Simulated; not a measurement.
# U2Te4, r2SCAN: a self-consistent calculation at fixed positions

Program: an electronic-structure code (development build), plane waves with its own PAW datasets. The cell matches entry 1537532 of the Crystallography Open Database, at 1.006 times its volume per atom.

## Input

Lengths are in Å, energies in eV and positions fractional. Keys for the starting density, mixing and convergence are left out.

```yaml
crystal:
  lattice:
    - [0.0, 6.138772, 0.0]
    - [4.169288, 0.0, 0.0]
    - [2.084644, 3.069386, -6.995231]
  atoms:
    - { symbol: U, position: [0.1348, 0.1348, 0.7304] }
    - { symbol: U, position: [0.8652, 0.8652, 0.2696] }
    - { symbol: Te, position: [0.751, 0.5, 0.0] }
    - { symbol: Te, position: [0.249, 0.5, 0.0] }
    - { symbol: Te, position: [0.2977, 0.7977, 0.4046] }
    - { symbol: Te, position: [0.7023, 0.2023, 0.5954] }
kpoints:
  mp_grid: { grid: [3, 5, 3], shift: [0.0, 0.5, 0.0] }
magnetization:
  spin_polarized: false
scf:
  occupations: { method: gaussian, width: 0.0216 }
  lower_state_search: standard
hamiltonian:
  pseudopotentials: { kind: paw }
  xc: r2scan
basis:
  ecutwfc: 500
```

## Result

- Free energy: -56181.2110 eV per cell, -9363.5352 eV per atom (its zero depends on the PAW datasets)
- Energy extrapolated to zero smearing: -56181.2097 eV per cell
- Valence electrons: 92
- k-points at the start of the run: 16
- Spin: not polarised

Electrons near each atom are the smooth valence density's integral over a sphere (radii in Å: U 1.40, Te 1.40). The spheres may overlap, only waves up to 11 Å⁻¹ are summed, and the values aren't ionic charges.

| Atom | Electrons |
|---|---|
| U 1 | 10.80 |
| U 2 | 10.80 |
| Te 3 | 14.18 |
| Te 4 | 14.18 |
| Te 5 | 14.24 |
| Te 6 | 14.24 |

Long-wave Fourier components of the smooth valence density, as the integral over the cell of the density times exp(-iG·r), in electrons:

| h k l | d, Å | Re | Im |
|---|---|---|---|
| 0 0 1 | 6.995 | 2.17 | 0.00 |
| 1 0 0 | 5.621 | 5.97 | 0.00 |
| 1 0 1 | 5.621 | 5.97 | 0.00 |
| 0 1 0 | 3.996 | -5.79 | 0.00 |
| 0 1 1 | 3.996 | -5.79 | 0.00 |
| 1 0 2 | 3.713 | 5.56 | 0.00 |
| 1 0 -1 | 3.713 | 5.56 | 0.00 |
| 0 0 2 | 3.498 | 15.8 | 0.00 |
| 1 1 1 | 3.449 | -7.94 | 0.00 |
| 1 -1 0 | 3.449 | -7.94 | 0.00 |
| 0 1 2 | 3.108 | -43.8 | 0.00 |
| 0 1 -1 | 3.108 | -43.8 | 0.00 |
| 1 1 0 | 3.093 | 14.5 | 0.00 |
| 1 1 2 | 3.093 | 14.5 | 0.00 |

This state isn't known to be the ground state.
